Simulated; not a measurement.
# Na4Ir2Br2, PBEsol: a self-consistent calculation at fixed positions

Program: an electronic-structure code (development build), plane waves with its own PAW datasets. The cell is a known structure type with other elements put in, at an estimated volume. It was generated, and needn't be a real material.

## Input

Lengths are in Å, energies in eV and positions fractional. Keys for the starting density, mixing and convergence are left out.

```yaml
crystal:
  lattice:
    - [4.09542464, 0.0, 0.0]
    - [0.0, 6.98053188, 0.0]
    - [0.0, -2.39287042, 6.67235234]
  atoms:
    - { symbol: Na, position: [0.02037, 0.76842, 0.25537] }
    - { symbol: Na, position: [0.52121, 0.76797, 0.75364] }
    - { symbol: Na, position: [0.02121, 0.23203, 0.74636] }
    - { symbol: Na, position: [0.52037, 0.23158, 0.24463] }
    - { symbol: Ir, position: [0.52013, 0.50073, 0.00034], spin: 1, spin_axis: [0.44721, -0.30193, 0.84192] }
    - { symbol: Ir, position: [0.02013, 0.49927, 0.49966], spin: 1, spin_axis: [0.44721, 0.30193, -0.84192] }
    - { symbol: Br, position: [0.02162, 0.99945, 0.99954] }
    - { symbol: Br, position: [0.52162, 0.00055, 0.50046] }
kpoints:
  mp_grid: { grid: [5, 3, 3], shift: [0.5, 0.0, 0.5] }
magnetization:
  noncollinear: true
  spin_orbit: false
scf:
  occupations: { method: fermi_dirac, width: 0.0393 }
hamiltonian:
  pseudopotentials: { kind: paw }
  xc: pbesol
basis:
  ecutwfc: 420
```

## Result

- Free energy: -34970.6099 eV per cell, -4371.3262 eV per atom (its zero depends on the PAW datasets)
- Energy extrapolated to zero smearing: -34970.5862 eV per cell
- Valence electrons: 84
- k-points at the start of the run: 15
- Spin: spinor wavefunctions
- Total spin moment of the cell: about (4.0, 0.0, 0.0) μB

Electrons near each atom are the smooth valence density's integral over a sphere (radii in Å: Na 1.40, Ir 1.40, Br 1.40). The spheres may overlap, only waves up to 11 Å⁻¹ are summed, and the values aren't ionic charges. The spin moments are the program's own, under a smooth weight round each atom that overlaps its neighbours', so an atom can show some of a neighbour's spin and they needn't add up to the total.

| Atom | Electrons | Spin moment (x, y, z), μB |
|---|---|---|
| Na 1 | 8.39 | 0.01, 0.00, 0.00 |
| Na 2 | 8.39 | 0.01, 0.00, 0.00 |
| Na 3 | 8.39 | 0.01, 0.00, 0.00 |
| Na 4 | 8.39 | 0.01, 0.00, 0.00 |
| Ir 5 | 15.50 | 1.41, 0.00, 0.00 |
| Ir 6 | 15.50 | 1.41, 0.00, 0.00 |
| Br 7 | 6.13 | 0.03, 0.00, 0.00 |
| Br 8 | 6.13 | 0.03, 0.00, 0.00 |

Long-wave Fourier components of the smooth valence density, as its integral over the cell times exp(-iG·r), in electrons:

| h k l | d, Å | Re | Im |
|---|---|---|---|
| 0 0 1 | 6.672 | 0.00 | -0.03 |
| 0 1 0 | 6.571 | -14.8 | 0.00 |
| 0 1 -1 | 5.752 | 0.00 | -0.05 |
| 0 1 1 | 4.048 | 0.00 | 0.02 |
| 1 0 1 | 3.490 | -16.0 | 1.97 |
| 1 0 -1 | 3.490 | -16.0 | 1.97 |
| 0 1 -2 | 3.488 | -16.9 | 0.00 |
| 1 1 0 | 3.476 | -0.08 | -0.07 |
| 1 -1 0 | 3.476 | 0.08 | 0.07 |
| 0 2 -1 | 3.444 | 0.00 | -0.14 |
| 1 1 -1 | 3.336 | 1.14 | -0.09 |
| 1 -1 1 | 3.336 | 1.14 | -0.09 |
| 0 0 2 | 3.336 | 1.11 | 0.00 |
| 0 2 0 | 3.285 | 1.35 | 0.00 |

This state isn't known to be the ground state.
